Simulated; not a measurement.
# K2RbF6Mo, r2SCAN: a self-consistent calculation at fixed positions

Program: an electronic-structure code (development build), plane waves with its own PAW datasets. The cell is a known structure type with other elements put in, at an estimated volume. It was generated, and needn't be a real material.

## Input

Lengths are in Å, energies in eV and positions fractional. Keys for the starting density, mixing and convergence are left out.

```yaml
crystal:
  lattice:
    - [0.0, 4.477126, 4.477126]
    - [4.477126, 0.0, 4.477126]
    - [4.477126, 4.477126, 0.0]
  atoms:
    - { symbol: K, position: [0.25, 0.25, 0.25] }
    - { symbol: K, position: [0.75, 0.75, 0.75] }
    - { symbol: Rb, position: [0.5, 0.5, 0.5] }
    - { symbol: F, position: [0.76, 0.24, 0.24] }
    - { symbol: F, position: [0.24, 0.76, 0.24] }
    - { symbol: F, position: [0.24, 0.76, 0.76] }
    - { symbol: F, position: [0.76, 0.24, 0.76] }
    - { symbol: F, position: [0.24, 0.24, 0.76] }
    - { symbol: F, position: [0.76, 0.76, 0.24] }
    - { symbol: Mo, position: [0.0, 0.0, 0.0] }
kpoints:
  mp_grid: { grid: [4, 4, 4], shift: [0.0, 0.0, 0.0] }
magnetization:
  spin_polarized: false
scf:
  occupations: { method: methfessel_paxton, width: 0.0469 }
  lower_state_search: "off"
hamiltonian:
  pseudopotentials: { kind: paw }
  xc: r2scan
basis:
  ecutwfc: 500
```

## Result

- Free energy: -16195.9102 eV per cell, -1619.5910 eV per atom (its zero depends on the PAW datasets)
- Energy extrapolated to zero smearing: -16195.9061 eV per cell
- Valence electrons: 83
- k-points at the start of the run: 8
- Spin: not polarised

Electrons near each atom are the smooth valence density's integral over a sphere (radii in Å: K 1.40, Rb 1.40, F 0.96, Mo 1.40). The spheres may overlap, only waves up to 11 Å⁻¹ are summed, and the values aren't ionic charges.

| Atom | Electrons |
|---|---|
| K 1 | 7.78 |
| K 2 | 7.78 |
| Rb 3 | 7.78 |
| F 4 | 6.72 |
| F 5 | 6.72 |
| F 6 | 6.72 |
| F 7 | 6.72 |
| F 8 | 6.72 |
| F 9 | 6.72 |
| Mo 10 | 12.36 |

Long-wave Fourier components of the smooth valence density, as its integral over the cell times exp(-iG·r), in electrons:

| h k l | d, Å | Re | Im |
|---|---|---|---|
| 0 0 1 | 5.170 | 6.66 | 0.00 |
| 0 1 0 | 5.170 | 6.66 | 0.00 |
| 1 0 0 | 5.170 | 6.66 | 0.00 |
| 1 1 1 | 5.170 | 6.66 | 0.00 |
| 0 1 1 | 4.477 | 16.2 | 0.00 |
| 1 0 1 | 4.477 | 16.2 | 0.00 |
| 1 1 0 | 4.477 | 16.2 | 0.00 |
| 0 1 -1 | 3.166 | 11.9 | 0.00 |
| 1 0 -1 | 3.166 | 11.9 | 0.00 |
| 1 1 2 | 3.166 | 11.9 | 0.00 |
| 1 -1 0 | 3.166 | 11.9 | 0.00 |
| 1 2 1 | 3.166 | 11.9 | 0.00 |
| 2 1 1 | 3.166 | 11.9 | 0.00 |
| 0 1 2 | 2.700 | 2.52 | 0.00 |

This state isn't known to be the ground state.
